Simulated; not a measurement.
# Pd2Si2Eu, r2SCAN: a self-consistent calculation at fixed positions

Program: an electronic-structure code (development build), plane waves with its own PAW datasets. The cell is a known structure type with other elements put in, at an estimated volume. It was generated, and needn't be a real material.

## Input

Lengths are in Å, energies in eV and positions fractional. Keys for the starting density, mixing and convergence are left out.

```yaml
crystal:
  lattice:
    - [0.0, 4.261339, 0.0]
    - [4.261339, 0.0, 0.0]
    - [2.130669, 2.130669, -5.132574]
  atoms:
    - { symbol: Pd, position: [0.75, 0.25, 0.5] }
    - { symbol: Pd, position: [0.25, 0.75, 0.5] }
    - { symbol: Si, position: [0.375, 0.375, 0.25] }
    - { symbol: Si, position: [0.625, 0.625, 0.75] }
    - { symbol: Eu, position: [0.0, 0.0, 0.0] }
kpoints:
  mp_grid: { grid: [5, 5, 4], shift: [0.0, 0.0, 0.0] }
magnetization:
  spin_polarized: false
scf:
  occupations: { method: fermi_dirac }
  lower_state_search: standard
hamiltonian:
  pseudopotentials: { kind: paw }
  xc: r2scan
basis:
  ecutwfc: 500
```

## Result

- Free energy: -24026.8515 eV per cell, -4805.3703 eV per atom (its zero depends on the PAW datasets)
- Energy extrapolated to zero smearing: -24026.7645 eV per cell
- Valence electrons: 61
- k-points at the start of the run: 33
- Spin: not polarised

Electrons near each atom are the smooth valence density's integral over a sphere (radii in Å: Pd 1.40, Si 1.40, Eu 1.40). The spheres may overlap, only waves up to 11 Å⁻¹ are summed, and the values aren't ionic charges.

| Atom | Electrons |
|---|---|
| Pd 1 | 17.48 |
| Pd 2 | 17.48 |
| Si 3 | 3.48 |
| Si 4 | 3.48 |
| Eu 5 | 14.64 |

Long-wave Fourier components of the smooth valence density, as its integral over the cell times exp(-iG·r), in electrons:

| h k l | d, Å | Re | Im |
|---|---|---|---|
| 0 0 1 | 5.133 | -17.3 | 0.00 |
| 0 1 1 | 3.936 | 9.03 | 0.00 |
| 1 0 1 | 3.936 | 9.03 | 0.00 |
| 0 1 0 | 3.936 | 9.03 | 0.00 |
| 1 0 0 | 3.936 | 9.03 | 0.00 |
| 1 1 1 | 3.013 | -11.7 | 0.00 |
| 1 -1 0 | 3.013 | -11.7 | 0.00 |
| 0 1 2 | 2.668 | 9.51 | 0.00 |
| 1 0 2 | 2.668 | 9.51 | 0.00 |
| 0 1 -1 | 2.668 | 9.51 | 0.00 |
| 1 0 -1 | 2.668 | 9.51 | 0.00 |
| 1 -1 1 | 2.599 | 28.8 | 0.00 |
| 1 -1 -1 | 2.599 | 28.8 | 0.00 |
| 1 1 0 | 2.599 | 28.8 | 0.00 |

This state isn't known to be the ground state.
